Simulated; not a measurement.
# KF6RhNa, PBE: a self-consistent calculation at fixed positions

Program: an electronic-structure code (development build), plane waves with its own PAW datasets. The cell is a crystal's, with a point defect. It was generated, and needn't be a real material.

## Input

Lengths are in Å, energies in eV and positions fractional. Keys for the starting density, mixing and convergence are left out.

```yaml
crystal:
  lattice:
    - [-0.096968, 4.279767, 4.252116]
    - [4.089794, 0.040839, 4.11431]
    - [4.122274, 4.174441, 0.008359]
  atoms:
    - { symbol: K, position: [0.734051, 0.762068, 0.758171] }
    - { symbol: F, position: [0.775574, 0.20768, 0.245414] }
    - { symbol: F, position: [0.220391, 0.771867, 0.247624] }
    - { symbol: F, position: [0.237659, 0.767021, 0.746908] }
    - { symbol: F, position: [0.772915, 0.236304, 0.748746] }
    - { symbol: F, position: [0.23425, 0.244472, 0.750429] }
    - { symbol: F, position: [0.782272, 0.746329, 0.23322] }
    - { symbol: Rh, position: [0.000459, 0.998509, 0.988349] }
    - { symbol: Na, position: [0.492856, 0.502829, 0.516467] }
kpoints:
  mp_grid: { grid: [4, 4, 4], shift: [0.0, 0.0, 0.5] }
magnetization:
  spin_polarized: false
scf:
  occupations: { method: fermi_dirac }
  lower_state_search: "off"
hamiltonian:
  pseudopotentials: { kind: paw }
  xc: pbe
basis:
  ecutwfc: 420
```

## Result

- Free energy: -14279.9797 eV per cell, -1586.6644 eV per atom (its zero depends on the PAW datasets)
- Energy extrapolated to zero smearing: -14279.8534 eV per cell
- Valence electrons: 77
- k-points at the start of the run: 32
- Spin: not polarised

Electrons near each atom are the smooth valence density's integral over a sphere (radii in Å: K 1.40, F 0.96, Rh 1.40, Na 1.40). The spheres may overlap, only waves up to 11 Å⁻¹ are summed, and the values aren't ionic charges.

| Atom | Electrons |
|---|---|
| K 1 | 7.81 |
| F 2 | 6.67 |
| F 3 | 6.65 |
| F 4 | 6.68 |
| F 5 | 6.68 |
| F 6 | 6.66 |
| F 7 | 6.67 |
| Rh 8 | 16.52 |
| Na 9 | 8.58 |

Long-wave Fourier components of the smooth valence density, as its integral over the cell times exp(-iG·r), in electrons:

| h k l | d, Å | Re | Im |
|---|---|---|---|
| 1 0 0 | 4.957 | 10.9 | 6.28 |
| 1 1 1 | 4.806 | 8.63 | -5.02 |
| 0 0 1 | 4.795 | 7.00 | 8.57 |
| 0 1 0 | 4.744 | 10.2 | 7.13 |
| 1 0 1 | 4.204 | 26.3 | -0.47 |
| 1 1 0 | 4.176 | 26.3 | 0.83 |
| 0 1 1 | 4.153 | 26.3 | 0.51 |
| 2 1 1 | 3.015 | 11.7 | 1.14 |
| 1 0 -1 | 2.991 | 11.2 | 2.89 |
| 1 -1 0 | 2.976 | 11.8 | 1.08 |
| 1 1 2 | 2.933 | 10.7 | -0.28 |
| 0 1 -1 | 2.913 | 10.7 | 1.02 |
| 1 2 1 | 2.900 | 11.3 | -2.50 |
| 2 0 1 | 2.573 | 4.93 | -4.04 |

This state isn't known to be the ground state.
